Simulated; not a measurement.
# Mn2As2Li4S8Se, r2SCAN: a self-consistent calculation at fixed positions

Program: an electronic-structure code (development build), plane waves with its own PAW datasets. The cell is a crystal's, with a point defect. It was generated, and needn't be a real material.

## Input

Lengths are in Å, energies in eV and positions fractional. Keys for the starting density, mixing and convergence are left out.

```yaml
crystal:
  lattice:
    - [7.833091, 0.098967, 0.069355]
    - [0.087614, 6.888884, 0.014846]
    - [0.057087, 0.013803, 6.450341]
  atoms:
    - { symbol: Mn, position: [0.991895, 0.861056, 0.364713], spin: 4.5 }
    - { symbol: Mn, position: [0.514543, 0.149931, 0.887369], spin: 4.5 }
    - { symbol: As, position: [0.488342, 0.792864, 0.369773] }
    - { symbol: As, position: [0.003188, 0.183845, 0.87866] }
    - { symbol: Li, position: [0.770537, 0.670457, 0.881717] }
    - { symbol: Li, position: [0.756568, 0.308263, 0.388894] }
    - { symbol: Li, position: [0.252006, 0.66057, 0.869689] }
    - { symbol: Li, position: [0.271019, 0.334889, 0.363187] }
    - { symbol: S, position: [0.997685, 0.848079, 0.7765] }
    - { symbol: S, position: [0.486388, 0.145752, 0.28316] }
    - { symbol: S, position: [0.756235, 0.66558, 0.243176] }
    - { symbol: S, position: [0.778149, 0.327673, 0.767733] }
    - { symbol: S, position: [0.260714, 0.669836, 0.279356] }
    - { symbol: S, position: [0.234418, 0.330268, 0.771877] }
    - { symbol: S, position: [0.494733, 0.809879, 0.739676] }
    - { symbol: S, position: [0.993069, 0.1877, 0.242428] }
    - { symbol: Se, position: [0.493903, 0.450825, 0.076434] }
kpoints:
  mp_grid: { grid: [3, 3, 3], shift: [0.5, 0.5, 0.5] }
magnetization:
  spin_polarized: true
scf:
  occupations: { method: fermi_dirac }
hamiltonian:
  pseudopotentials: { kind: paw }
  xc: r2scan
total_charge: 1
basis:
  ecutwfc: 500
```

## Result

- Free energy: -31097.8080 eV per cell, -1829.2828 eV per atom (its zero depends on the PAW datasets)
- Energy extrapolated to zero smearing: -31097.7329 eV per cell
- Valence electrons: 135
- k-points at the start of the run: 14
- Spin: collinear
- Total spin moment of the cell: about 8.0 μB

Electrons near each atom are the smooth valence density's integral over a sphere (radii in Å: Mn 1.40, As 1.40, Li 1.40, S 1.32, Se 1.40). The spheres may overlap, only waves up to 11 Å⁻¹ are summed, and the values aren't ionic charges. The spin moments are the program's own, from other spheres that don't overlap.

| Atom | Electrons | Spin moment, μB |
|---|---|---|
| Mn 1 | 13.89 | 4.12 |
| Mn 2 | 13.97 | 4.02 |
| As 3 | 14.19 | 0.01 |
| As 4 | 14.27 | -0.02 |
| Li 5 | 2.97 | 0.00 |
| Li 6 | 2.89 | 0.00 |
| Li 7 | 2.92 | 0.00 |
| Li 8 | 3.03 | 0.00 |
| S 9 | 5.26 | -0.03 |
| S 10 | 5.32 | -0.03 |
| S 11 | 5.30 | -0.07 |
| S 12 | 5.44 | -0.04 |
| S 13 | 5.52 | -0.07 |
| S 14 | 5.36 | -0.05 |
| S 15 | 5.29 | 0.00 |
| S 16 | 5.36 | -0.02 |
| Se 17 | 15.04 | -0.38 |

Long-wave Fourier components of the smooth valence density, as its integral over the cell times exp(-iG·r), in electrons:

| h k l | d, Å | Re | Im |
|---|---|---|---|
| 1 0 0 | 7.830 | -13.5 | -0.23 |
| 0 1 0 | 6.887 | 7.14 | -4.45 |
| 0 0 1 | 6.449 | 15.0 | -8.49 |
| 1 1 0 | 5.238 | 16.0 | 0.20 |
| 1 -1 0 | 5.108 | 13.9 | 2.78 |
| 1 0 1 | 5.022 | -10.9 | 9.11 |
| 1 0 -1 | 4.936 | -8.82 | -6.47 |
| 0 1 1 | 4.717 | 12.2 | -23.3 |
| 0 1 -1 | 4.698 | -32.9 | -34.1 |
| 1 1 1 | 4.096 | 7.78 | -3.81 |
| 1 1 -1 | 4.037 | 3.46 | 13.8 |
| 1 -1 1 | 4.021 | 5.45 | -14.4 |
| 1 -1 -1 | 3.988 | 10.3 | 5.70 |
| 2 0 0 | 3.915 | 50.0 | 5.29 |

This state isn't known to be the ground state.
